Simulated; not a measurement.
# B4Gd2C4, r2SCAN: a self-consistent calculation at fixed positions

Program: an electronic-structure code (development build), plane waves with its own PAW datasets. The cell is a known structure type with other elements put in, then strained and with its atoms displaced. It was generated, and needn't be a real material.

## Input

Lengths are in Å, energies in eV and positions fractional. Keys for the starting density, mixing and convergence are left out.

```yaml
crystal:
  lattice:
    - [5.608213, 0.011999, -0.00398]
    - [0.011999, 5.595489, -0.012586]
    - [-0.002617, -0.008275, 3.673371]
  atoms:
    - { symbol: B, position: [0.35898, 0.858583, 0.476388] }
    - { symbol: B, position: [0.159118, 0.384846, 0.520857] }
    - { symbol: B, position: [0.651345, 0.158148, 0.51184] }
    - { symbol: B, position: [0.837785, 0.623007, 0.518609] }
    - { symbol: Gd, position: [0.995305, 0.992789, 0.975082] }
    - { symbol: Gd, position: [0.517676, 0.496453, 0.036368] }
    - { symbol: C, position: [0.128655, 0.635198, 0.47885] }
    - { symbol: C, position: [0.309141, 0.138717, 0.555443] }
    - { symbol: C, position: [0.822008, 0.333961, 0.50987] }
    - { symbol: C, position: [0.663251, 0.857242, 0.504321] }
kpoints:
  mp_grid: { grid: [3, 3, 5], shift: [0.0, 0.5, 0.5] }
magnetization:
  spin_polarized: false
scf:
  occupations: { method: fermi_dirac, width: 0.1465 }
  lower_state_search: standard
hamiltonian:
  pseudopotentials: { kind: paw }
  xc: r2scan
basis:
  ecutwfc: 500
```

## Result

- Free energy: -20311.4202 eV per cell, -2031.1420 eV per atom (its zero depends on the PAW datasets)
- Energy extrapolated to zero smearing: -20311.1934 eV per cell
- Valence electrons: 64
- k-points at the start of the run: 23
- Spin: not polarised

Electrons near each atom are the smooth valence density's integral over a sphere (radii in Å: B 1.15, Gd 1.40, C 1.06). The spheres may overlap, only waves up to 11 Å⁻¹ are summed, and the values aren't ionic charges.

| Atom | Electrons |
|---|---|
| B 1 | 3.19 |
| B 2 | 3.58 |
| B 3 | 3.65 |
| B 4 | 3.53 |
| Gd 5 | 15.87 |
| Gd 6 | 15.91 |
| C 7 | 4.23 |
| C 8 | 4.01 |
| C 9 | 4.31 |
| C 10 | 4.04 |

Long-wave Fourier components of the smooth valence density, as its integral over the cell times exp(-iG·r), in electrons:

| h k l | d, Å | Re | Im |
|---|---|---|---|
| 1 0 0 | 5.608 | 0.58 | 2.59 |
| 0 1 0 | 5.595 | -0.33 | -0.06 |
| 1 1 0 | 3.970 | 19.1 | -0.31 |
| 1 -1 0 | 3.953 | 18.9 | -2.17 |
| 0 0 1 | 3.673 | 5.84 | 0.30 |
| 0 1 -1 | 3.077 | -0.69 | -4.08 |
| 1 0 -1 | 3.075 | -0.63 | -2.95 |
| 1 0 1 | 3.071 | 0.05 | 4.76 |
| 0 1 1 | 3.064 | 1.52 | 5.06 |
| 2 0 0 | 2.804 | 13.5 | -2.60 |
| 0 2 0 | 2.798 | 16.7 | 1.04 |
| 1 1 -1 | 2.702 | 22.7 | 1.52 |
| 1 -1 1 | 2.694 | 23.4 | -1.37 |
| 1 1 1 | 2.691 | 22.8 | -1.71 |

This state isn't known to be the ground state.
